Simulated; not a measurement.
# Te4V3, a composed functional: a self-consistent calculation at fixed positions

Program: an electronic-structure code (development build), plane waves with its own PAW datasets. The cell matches entry 1541342 of the Crystallography Open Database, at 1.001 times its volume per atom.

## Input

Lengths are in Å, energies in eV and positions fractional. Keys for the starting density, mixing and convergence are left out.

```yaml
crystal:
  lattice:
    - [0.0, 3.716065, 0.0]
    - [7.051521, -1.858033, 0.0]
    - [3.036701, 0.0, -5.959868]
  atoms:
    - { symbol: Te, position: [0.107, 0.214, 0.555] }
    - { symbol: Te, position: [0.893, 0.786, 0.445] }
    - { symbol: V, position: [0.0, 0.0, 0.0] }
    - { symbol: Te, position: [0.637, 0.274, 0.031] }
    - { symbol: Te, position: [0.363, 0.726, 0.969] }
    - { symbol: V, position: [0.253, 0.506, 0.7] }
    - { symbol: V, position: [0.747, 0.494, 0.3] }
kpoints:
  mp_grid: { grid: [3, 2, 2], shift: [0, 0, 0] }
magnetization:
  spin_polarized: false
scf:
  occupations: { method: fermi_dirac, width: 0.0178 }
hamiltonian:
  pseudopotentials: { kind: paw }
  xc:
    exchange: pbe
    correlation: pbe
    exx: [{ coeff: 0.165, omega: 0.793 }, { coeff: 0.059 }]
basis:
  ecutwfc: 420
```

## Result

The hybrid ran on the mesh above. Its free energy and density were then corrected to a 5×3×3 mesh, by adding the change that a PBE run showed between the two meshes.

- Free energy: -36666.7757 eV per cell, -5238.1108 eV per atom (its zero depends on the PAW datasets)
- Valence electrons: 103
- k-points at the start of the run: 8
- Spin: not polarised

Electrons near each atom are the smooth valence density's integral over a sphere (radii in Å: Te 1.40, V 1.40). The spheres may overlap, only waves up to 11 Å⁻¹ are summed, and the values aren't ionic charges.

| Atom | Electrons |
|---|---|
| Te 1 | 14.25 |
| Te 2 | 14.25 |
| V 3 | 12.14 |
| Te 4 | 14.21 |
| Te 5 | 14.21 |
| V 6 | 12.10 |
| V 7 | 12.10 |

Long-wave Fourier components of the smooth valence density, as its integral over the cell times exp(-iG·r), in electrons:

| h k l | d, Å | Re | Im |
|---|---|---|---|
| 0 1 0 | 6.283 | -9.46 | 0.00 |
| 0 0 1 | 5.960 | 5.39 | 0.00 |
| 0 1 1 | 5.848 | 11.6 | 0.00 |
| 0 1 -1 | 3.587 | 5.07 | 0.00 |
| 1 0 0 | 3.563 | 11.7 | 0.00 |
| 1 -1 0 | 3.563 | 11.7 | 0.00 |
| 0 2 1 | 3.514 | 7.34 | 0.00 |
| 0 1 2 | 3.344 | 4.02 | 0.00 |
| 1 0 1 | 3.248 | 5.21 | 0.00 |
| 1 -1 -1 | 3.248 | 5.20 | 0.00 |
| 0 2 0 | 3.142 | -10.6 | 0.00 |
| 0 0 2 | 2.980 | 26.5 | 0.00 |
| 0 2 2 | 2.924 | -37.5 | 0.00 |
| 1 -1 1 | 2.898 | -38.7 | 0.00 |

This state isn't known to be the ground state.
